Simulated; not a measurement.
# Cr8Mo4, r2SCAN: a self-consistent calculation at fixed positions

Program: an electronic-structure code (development build), plane waves with its own PAW datasets. The cell is a slab in vacuum. It was generated, and needn't be a real material.

## Input

Lengths are in Å, energies in eV and positions fractional. Keys for the starting density, mixing and convergence are left out.

```yaml
crystal:
  lattice:
    - [4.745451, 0.0, 0.0]
    - [-2.222046, 4.461888, 0.0]
    - [0.0, 0.0, 16.567301]
  atoms:
    - { symbol: Cr, position: [0.802416, 0.628576, 0.046908] }
    - { symbol: Cr, position: [0.154555, 0.854083, 0.291226] }
    - { symbol: Cr, position: [0.351474, 0.167734, 0.045398] }
    - { symbol: Cr, position: [0.158845, 0.342828, 0.289316] }
    - { symbol: Cr, position: [0.838583, 0.174152, 0.052742] }
    - { symbol: Cr, position: [0.652058, 0.843834, 0.286898] }
    - { symbol: Cr, position: [0.965061, 0.96508, 0.405011] }
    - { symbol: Cr, position: [0.997721, 0.97575, 0.160896] }
    - { symbol: Mo, position: [0.331417, 0.671364, 0.438865] }
    - { symbol: Mo, position: [0.66272, 0.305225, 0.206931] }
    - { symbol: Mo, position: [0.355367, 0.694397, 0.139357] }
    - { symbol: Mo, position: [0.694664, 0.358155, 0.375223] }
kpoints:
  mp_grid: { grid: [4, 4, 1], shift: [0.5, 0.5, 0.0] }
magnetization:
  spin_polarized: false
scf:
  occupations: { method: fermi_dirac }
  lower_state_search: "off"
hamiltonian:
  pseudopotentials: { kind: paw }
  xc: r2scan
basis:
  ecutwfc: 500
```

## Result

- Free energy: -46917.2850 eV per cell, -3909.7738 eV per atom (its zero depends on the PAW datasets)
- Energy extrapolated to zero smearing: -46916.9734 eV per cell
- Valence electrons: 168
- k-points at the start of the run: 8
- Spin: not polarised

Electrons near each atom are the smooth valence density's integral over a sphere (radii in Å: Cr 1.40, Mo 1.40). The spheres may overlap, only waves up to 11 Å⁻¹ are summed, and the values aren't ionic charges.

| Atom | Electrons |
|---|---|
| Cr 1 | 13.49 |
| Cr 2 | 14.00 |
| Cr 3 | 13.56 |
| Cr 4 | 13.75 |
| Cr 5 | 13.68 |
| Cr 6 | 13.93 |
| Cr 7 | 13.56 |
| Cr 8 | 13.83 |
| Mo 9 | 12.34 |
| Mo 10 | 12.54 |
| Mo 11 | 12.47 |
| Mo 12 | 12.47 |

Long-wave Fourier components of the smooth valence density, as its integral over the cell times exp(-iG·r), in electrons:

| h k l | d, Å | Re | Im |
|---|---|---|---|
| 0 0 1 | 16.567 | 15.4 | -110 |
| 0 0 2 | 8.284 | -7.52 | -0.92 |
| 0 0 3 | 5.522 | 22.7 | -31.7 |
| 0 1 0 | 4.462 | 14.0 | 2.43 |
| 0 1 1 | 4.308 | 7.58 | -24.4 |
| 0 1 -1 | 4.308 | 0.01 | -2.37 |
| 1 0 0 | 4.248 | 11.2 | 5.72 |
| 0 0 4 | 4.142 | 0.21 | -20.4 |
| 1 -1 0 | 4.131 | 8.99 | -1.49 |
| 1 0 1 | 4.115 | 1.05 | 1.20 |
| 1 0 -1 | 4.115 | -2.01 | 17.9 |
| 1 -1 1 | 4.008 | 4.79 | -16.9 |
| 1 -1 -1 | 4.008 | 0.82 | -5.56 |
| 0 1 2 | 3.928 | -10.2 | -7.19 |

This state isn't known to be the ground state.
